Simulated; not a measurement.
# O7Be4B, PBE: a self-consistent calculation at fixed positions

Program: an electronic-structure code (development build), plane waves with its own PAW datasets. The cell is a known structure type with other elements put in, then strained and with its atoms displaced. It was generated, and needn't be a real material.

## Input

Lengths are in Å, energies in eV and positions fractional. Keys for the starting density, mixing and convergence are left out.

```yaml
crystal:
  lattice:
    - [-0.174975, 3.486484, 3.613587]
    - [3.570398, -0.120869, 3.559482]
    - [3.523237, 3.385219, -0.073709]
  atoms:
    - { symbol: O, position: [0.738014, 0.749835, 0.759205] }
    - { symbol: O, position: [0.748655, 0.228, 0.262785] }
    - { symbol: O, position: [0.753735, 0.210004, 0.740733] }
    - { symbol: O, position: [0.29147, 0.691072, 0.764198] }
    - { symbol: O, position: [0.252442, 0.774662, 0.223886] }
    - { symbol: O, position: [0.750019, 0.728238, 0.232764] }
    - { symbol: O, position: [0.28619, 0.229633, 0.731609] }
    - { symbol: Be, position: [0.636734, 0.610888, 0.653175] }
    - { symbol: Be, position: [0.135554, 0.611353, 0.633341] }
    - { symbol: Be, position: [0.655402, 0.585251, 0.118362] }
    - { symbol: Be, position: [0.616515, 0.106389, 0.605634] }
    - { symbol: B, position: [0.036887, 0.004994, 0.980133] }
kpoints:
  mp_grid: { grid: [4, 4, 5], shift: [0.0, 0.0, 0.0] }
magnetization:
  spin_polarized: false
scf:
  occupations: { method: fermi_dirac }
  lower_state_search: "off"
hamiltonian:
  pseudopotentials: { kind: paw }
  xc: pbe
basis:
  ecutwfc: 420
```

## Result

- Free energy: -4498.7798 eV per cell, -374.8983 eV per atom (its zero depends on the PAW datasets)
- Energy extrapolated to zero smearing: -4498.6623 eV per cell
- Valence electrons: 53
- k-points at the start of the run: 42
- Spin: not polarised

Electrons near each atom are the smooth valence density's integral over a sphere (radii in Å: O 0.95, Be 1.31, B 1.15). The spheres may overlap, only waves up to 11 Å⁻¹ are summed, and the values aren't ionic charges.

| Atom | Electrons |
|---|---|
| O 1 | 6.14 |
| O 2 | 5.82 |
| O 3 | 5.66 |
| O 4 | 5.79 |
| O 5 | 5.69 |
| O 6 | 5.67 |
| O 7 | 5.82 |
| Be 8 | 5.92 |
| Be 9 | 4.97 |
| Be 10 | 6.45 |
| Be 11 | 7.54 |
| B 12 | 2.84 |

Long-wave Fourier components of the smooth valence density, as its integral over the cell times exp(-iG·r), in electrons:

| h k l | d, Å | Re | Im |
|---|---|---|---|
| 1 0 0 | 4.263 | -2.62 | 6.68 |
| 0 1 0 | 4.182 | 0.99 | 6.13 |
| 0 0 1 | 4.103 | 1.23 | 6.93 |
| 1 1 1 | 3.994 | -1.68 | -7.40 |
| 0 1 1 | 3.627 | 5.32 | 2.68 |
| 1 1 0 | 3.622 | 5.84 | 0.58 |
| 1 0 1 | 3.491 | 5.99 | -3.18 |
| 1 0 -1 | 2.610 | -3.01 | 1.50 |
| 1 -1 0 | 2.598 | -2.38 | 1.46 |
| 0 1 -1 | 2.522 | -3.27 | 3.12 |
| 1 2 1 | 2.519 | -3.09 | -3.00 |
| 2 1 1 | 2.505 | -2.73 | -1.37 |
| 1 1 2 | 2.440 | -3.02 | 0.26 |
| 1 -1 -1 | 2.239 | 3.45 | -4.04 |

This state isn't known to be the ground state.
